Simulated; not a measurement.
# Pd4S8Na4, r2SCAN: a self-consistent calculation at fixed positions

Program: an electronic-structure code (development build), plane waves with its own PAW datasets. The cell is a known structure type with other elements put in, at an estimated volume. It was generated, and needn't be a real material.

## Input

Lengths are in Å, energies in eV and positions fractional. Keys for the starting density, mixing and convergence are left out.

```yaml
crystal:
  lattice:
    - [6.701625, 0.0, 0.0]
    - [0.0, 8.02738, 0.0]
    - [-1.693246, 0.0, 6.219302]
  atoms:
    - { symbol: Pd, position: [0.2176, 0.6311, 0.0087] }
    - { symbol: Pd, position: [0.7824, 0.1311, 0.4913] }
    - { symbol: Pd, position: [0.7824, 0.3689, 0.9913] }
    - { symbol: Pd, position: [0.2176, 0.8689, 0.5087] }
    - { symbol: S, position: [0.4157, 0.8314, 0.2506] }
    - { symbol: S, position: [0.5843, 0.3314, 0.2494] }
    - { symbol: S, position: [0.5843, 0.1686, 0.7494] }
    - { symbol: S, position: [0.4157, 0.6686, 0.7506] }
    - { symbol: Na, position: [0.275, 0.366, 0.488] }
    - { symbol: Na, position: [0.725, 0.866, 0.012] }
    - { symbol: Na, position: [0.725, 0.634, 0.512] }
    - { symbol: Na, position: [0.275, 0.134, 0.988] }
    - { symbol: S, position: [0.9795, 0.5764, 0.2122] }
    - { symbol: S, position: [0.0205, 0.0764, 0.2878] }
    - { symbol: S, position: [0.0205, 0.4236, 0.7878] }
    - { symbol: S, position: [0.9795, 0.9236, 0.7122] }
kpoints:
  mp_grid: { grid: [3, 3, 3], shift: [0.5, 0.5, 0.5] }
magnetization:
  spin_polarized: false
scf:
  occupations: { method: fermi_dirac, width: 0.0159 }
  lower_state_search: "off"
hamiltonian:
  pseudopotentials: { kind: paw }
  xc: r2scan
basis:
  ecutwfc: 500
```

## Result

- Free energy: -41152.8980 eV per cell, -2572.0561 eV per atom (its zero depends on the PAW datasets)
- Energy extrapolated to zero smearing: -41152.8903 eV per cell
- Valence electrons: 156
- k-points at the start of the run: 10
- Spin: not polarised

Electrons near each atom are the smooth valence density's integral over a sphere (radii in Å: Pd 1.40, S 1.32, Na 1.40). The spheres may overlap, only waves up to 11 Å⁻¹ are summed, and the values aren't ionic charges.

| Atom | Electrons |
|---|---|
| Pd 1 | 17.34 |
| Pd 2 | 17.34 |
| Pd 3 | 17.34 |
| Pd 4 | 17.34 |
| S 5 | 5.28 |
| S 6 | 5.28 |
| S 7 | 5.28 |
| S 8 | 5.28 |
| Na 9 | 8.26 |
| Na 10 | 8.26 |
| Na 11 | 8.26 |
| Na 12 | 8.26 |
| S 13 | 5.30 |
| S 14 | 5.30 |
| S 15 | 5.30 |
| S 16 | 5.30 |

Long-wave Fourier components of the smooth valence density, as its integral over the cell times exp(-iG·r), in electrons:

| h k l | d, Å | Re | Im |
|---|---|---|---|
| 1 0 0 | 6.466 | 10.5 | 0.00 |
| 1 1 0 | 5.036 | 27.5 | 0.00 |
| 1 -1 0 | 5.036 | -27.5 | 0.00 |
| 0 1 1 | 4.916 | -24.0 | 0.00 |
| 0 1 -1 | 4.916 | -24.0 | 0.00 |
| 1 1 -1 | 4.376 | -12.1 | 0.00 |
| 1 -1 -1 | 4.376 | -12.1 | 0.00 |
| 0 2 0 | 4.014 | -6.78 | 0.00 |
| 1 1 1 | 3.572 | -14.2 | 0.00 |
| 1 -1 1 | 3.572 | -14.2 | 0.00 |
| 1 2 0 | 3.410 | 12.5 | 0.00 |
| 1 -2 0 | 3.410 | 12.5 | 0.00 |
| 0 2 1 | 3.372 | 0.08 | 0.00 |
| 0 2 -1 | 3.372 | -0.08 | 0.00 |

This state isn't known to be the ground state.
